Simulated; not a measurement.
# K2Au2S2, RPBE: a self-consistent calculation at fixed positions

Program: an electronic-structure code (development build), plane waves with its own PAW datasets. The cell is a known structure type with other elements put in, at an estimated volume, with no exact symmetry. It was generated, and needn't be a real material.

## Input

Lengths are in Å, energies in eV and positions fractional. Keys for the starting density, mixing and convergence are left out.

```yaml
crystal:
  lattice:
    - [3.00462455, 3.58225202, -0.04654596]
    - [3.27127248, -3.79638511, -0.04624468]
    - [0.09597046, 0.00025057, -6.25051511]
  atoms:
    - { symbol: K, position: [0.411812, 0.663232, 0.719918] }
    - { symbol: K, position: [0.617136, 0.341529, 0.248569] }
    - { symbol: Au, position: [0.983645, 0.978666, 0.011425] }
    - { symbol: Au, position: [0.017722, 0.007372, 0.518382] }
    - { symbol: S, position: [0.816631, 0.224451, 0.76542] }
    - { symbol: S, position: [0.207541, 0.824204, 0.260033] }
kpoints:
  mp_grid: { grid: [4, 4, 3], shift: [0.5, 0.0, 0.5] }
magnetization:
  spin_polarized: false
scf:
  occupations: { method: cold, width: 0.0103 }
  lower_state_search: "off"
hamiltonian:
  pseudopotentials: { kind: paw }
  xc: rpbe
basis:
  ecutwfc: 420
```

## Result

- Free energy: -31224.9180 eV per cell, -5204.1530 eV per atom (its zero depends on the PAW datasets)
- Energy extrapolated to zero smearing: -31224.9180 eV per cell
- Valence electrons: 68
- k-points at the start of the run: 24
- Spin: not polarised

Electrons near each atom are the smooth valence density's integral over a sphere (radii in Å: K 1.40, Au 1.40, S 1.32). The spheres may overlap, only waves up to 11 Å⁻¹ are summed, and the values aren't ionic charges.

| Atom | Electrons |
|---|---|
| K 1 | 7.89 |
| K 2 | 7.89 |
| Au 3 | 18.33 |
| Au 4 | 18.32 |
| S 5 | 5.79 |
| S 6 | 6.02 |

Long-wave Fourier components of the smooth valence density, as the integral over the cell of the density times exp(-iG·r), in electrons:

| h k l | d, Å | Re | Im |
|---|---|---|---|
| 0 0 1 | 6.248 | -1.11 | 0.59 |
| 0 1 0 | 4.945 | 26.7 | 1.05 |
| 1 0 0 | 4.614 | 22.6 | 0.63 |
| 0 1 1 | 3.921 | -2.54 | 0.65 |
| 0 1 -1 | 3.836 | 3.50 | 1.18 |
| 1 0 1 | 3.753 | 1.70 | 4.68 |
| 1 -1 0 | 3.683 | 20.5 | -1.68 |
| 1 0 -1 | 3.671 | 0.35 | 3.54 |
| 1 -1 1 | 3.175 | -13.8 | 0.69 |
| 1 -1 -1 | 3.170 | 13.8 | -1.43 |
| 1 1 0 | 3.131 | 38.8 | -1.32 |
| 0 0 2 | 3.124 | 7.93 | -5.63 |
| 1 1 1 | 2.834 | 3.02 | 4.68 |
| 1 1 -1 | 2.766 | -4.59 | 4.58 |

This state isn't known to be the ground state.
